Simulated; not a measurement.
# Tb2Si4Pd4, a composed functional: a self-consistent calculation at fixed positions

Program: an electronic-structure code (development build), plane waves with its own PAW datasets. The cell matches entry 1538945 of the Crystallography Open Database, at 1.047 times its volume per atom.

## Input

Lengths are in Å, energies in eV and positions fractional. Keys for the starting density, mixing and convergence are left out.

```yaml
crystal:
  lattice:
    - [0.0, 4.19745283, 0.0]
    - [2.09872642, -2.09872642, 5.01277809]
    - [-4.19745283, 0.0, 10.02555619]
  atoms:
    - { symbol: Tb, position: [0.0, 0.0, 0.0], spin: 6.0 }
    - { symbol: Tb, position: [0.5, 0.0, 0.5], spin: -6.0 }
    - { symbol: Si, position: [0.1925, 0.385, 0.1925] }
    - { symbol: Si, position: [0.6925, 0.385, 0.6925] }
    - { symbol: Si, position: [0.3075, 0.615, 0.3075] }
    - { symbol: Si, position: [0.8075, 0.615, 0.8075] }
    - { symbol: Pd, position: [0.125, 0.25, 0.625], spin: 1.0 }
    - { symbol: Pd, position: [0.625, 0.25, 0.125], spin: -1.0 }
    - { symbol: Pd, position: [0.375, 0.75, 0.875], spin: 1.0 }
    - { symbol: Pd, position: [0.875, 0.75, 0.375], spin: -1.0 }
kpoints:
  mp_grid: { grid: [5, 5, 3], shift: [0.0, 0.0, 0.5] }
magnetization:
  spin_polarized: true
scf:
  occupations: { method: fermi_dirac }
hamiltonian:
  pseudopotentials: { kind: paw }
  xc:
    exchange: { pbe: { weight: 1.0, kappa: 0.59, mu: 0.1719 } }
    correlation: pbe
basis:
  ecutwfc: 420
```

## Result

- Free energy: -50009.6006 eV per cell, -5000.9601 eV per atom (its zero depends on the PAW datasets)
- Energy extrapolated to zero smearing: -50009.3434 eV per cell
- Valence electrons: 126
- k-points at the start of the run: 24
- Spin: collinear
- Total spin moment of the cell: about 0.0 μB

Electrons near each atom are the smooth valence density's integral over a sphere (radii in Å: Tb 1.40, Si 1.40, Pd 1.40). The spheres may overlap, only waves up to 11 Å⁻¹ are summed, and the values aren't ionic charges. The spin moments are the program's own, from other spheres that don't overlap.

| Atom | Electrons | Spin moment, μB |
|---|---|---|
| Tb 1 | 16.67 | 5.89 |
| Tb 2 | 16.67 | -5.89 |
| Si 3 | 3.62 | 0.00 |
| Si 4 | 3.62 | 0.00 |
| Si 5 | 3.62 | 0.00 |
| Si 6 | 3.62 | 0.00 |
| Pd 7 | 17.46 | -0.01 |
| Pd 8 | 17.46 | 0.01 |
| Pd 9 | 17.46 | 0.01 |
| Pd 10 | 17.46 | -0.01 |

Long-wave Fourier components of the smooth valence density, as its integral over the cell times exp(-iG·r), in electrons:

| h k l | d, Å | Re | Im |
|---|---|---|---|
| 0 1 2 | 5.013 | -28.9 | 0.00 |
| 0 0 2 | 3.872 | 21.6 | 0.00 |
| 0 1 0 | 3.872 | 21.6 | 0.00 |
| 1 0 1 | 3.872 | 21.6 | 0.00 |
| 1 -1 -1 | 3.872 | 21.6 | 0.00 |
| 1 0 -1 | 2.968 | -19.3 | 0.00 |
| 1 -1 1 | 2.968 | -19.3 | 0.00 |
| 0 1 4 | 2.614 | 21.8 | 0.00 |
| 0 2 2 | 2.614 | 21.8 | 0.00 |
| 1 1 3 | 2.614 | 21.8 | 0.00 |
| 1 -2 -3 | 2.614 | 21.8 | 0.00 |
| 1 0 3 | 2.554 | 60.4 | 0.00 |
| 1 -1 -3 | 2.554 | 60.4 | 0.00 |
| 1 1 1 | 2.554 | 60.4 | 0.00 |

This state isn't known to be the ground state. An open f shell has many self-consistent states, and a run often ends in a higher one.
